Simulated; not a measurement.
# Se2TlNi2, r2SCAN: a self-consistent calculation at fixed positions

Program: an electronic-structure code (development build), plane waves with its own PAW datasets. The cell is strained, with displaced atoms. It was generated, and needn't be a real material.

## Input

Lengths are in Å, energies in eV and positions fractional. Keys for the starting density, mixing and convergence are left out.

```yaml
crystal:
  lattice:
    - [0.090546, 3.869684, -0.080685]
    - [4.102554, 0.090546, 0.096199]
    - [1.930614, 2.119291, -6.824437]
  atoms:
    - { symbol: Se, position: [0.343284, 0.389472, 0.275618] }
    - { symbol: Se, position: [0.658152, 0.645965, 0.721584] }
    - { symbol: Tl, position: [0.999217, 0.957347, 0.999167] }
    - { symbol: Ni, position: [0.754401, 0.264444, 0.482023] }
    - { symbol: Ni, position: [0.231327, 0.767239, 0.508244] }
kpoints:
  mp_grid: { grid: [5, 5, 3], shift: [0.0, 0.5, 0.0] }
magnetization:
  spin_polarized: false
scf:
  occupations: { method: gaussian, width: 0.0257 }
  lower_state_search: "off"
hamiltonian:
  pseudopotentials: { kind: paw }
  xc: r2scan
basis:
  ecutwfc: 500
```

## Result

- Free energy: -34106.1826 eV per cell, -6821.2365 eV per atom (its zero depends on the PAW datasets)
- Energy extrapolated to zero smearing: -34106.1819 eV per cell
- Valence electrons: 81
- k-points at the start of the run: 38
- Spin: not polarised

Electrons near each atom are the smooth valence density's integral over a sphere (radii in Å: Se 1.40, Tl 1.40, Ni 1.38). The spheres may overlap, only waves up to 11 Å⁻¹ are summed, and the values aren't ionic charges.

| Atom | Electrons |
|---|---|
| Se 1 | 15.08 |
| Se 2 | 15.07 |
| Tl 3 | 11.15 |
| Ni 4 | 17.49 |
| Ni 5 | 17.50 |

Long-wave Fourier components of the smooth valence density, as the integral over the cell of the density times exp(-iG·r), in electrons:

| h k l | d, Å | Re | Im |
|---|---|---|---|
| 0 0 1 | 6.822 | -27.4 | -1.01 |
| 0 1 0 | 3.977 | -8.65 | 4.23 |
| 0 1 1 | 3.871 | -9.18 | 4.02 |
| 1 0 1 | 3.760 | -9.31 | 0.03 |
| 1 0 0 | 3.677 | -2.92 | 0.20 |
| 0 0 2 | 3.411 | 14.0 | 1.43 |
| 0 1 -1 | 3.121 | 27.3 | -0.62 |
| 1 0 2 | 3.009 | 21.7 | 0.07 |
| 0 1 2 | 2.972 | 30.5 | -0.11 |
| 1 0 -1 | 2.884 | 21.8 | -0.32 |
| 1 1 1 | 2.879 | 0.72 | 0.18 |
| 1 -1 0 | 2.747 | 0.40 | -3.20 |
| 1 1 0 | 2.655 | 26.9 | 0.75 |
| 1 1 2 | 2.650 | 28.9 | 2.07 |

This state isn't known to be the ground state. Spin polarisation was switched off, and a magnetic state may lie much lower.
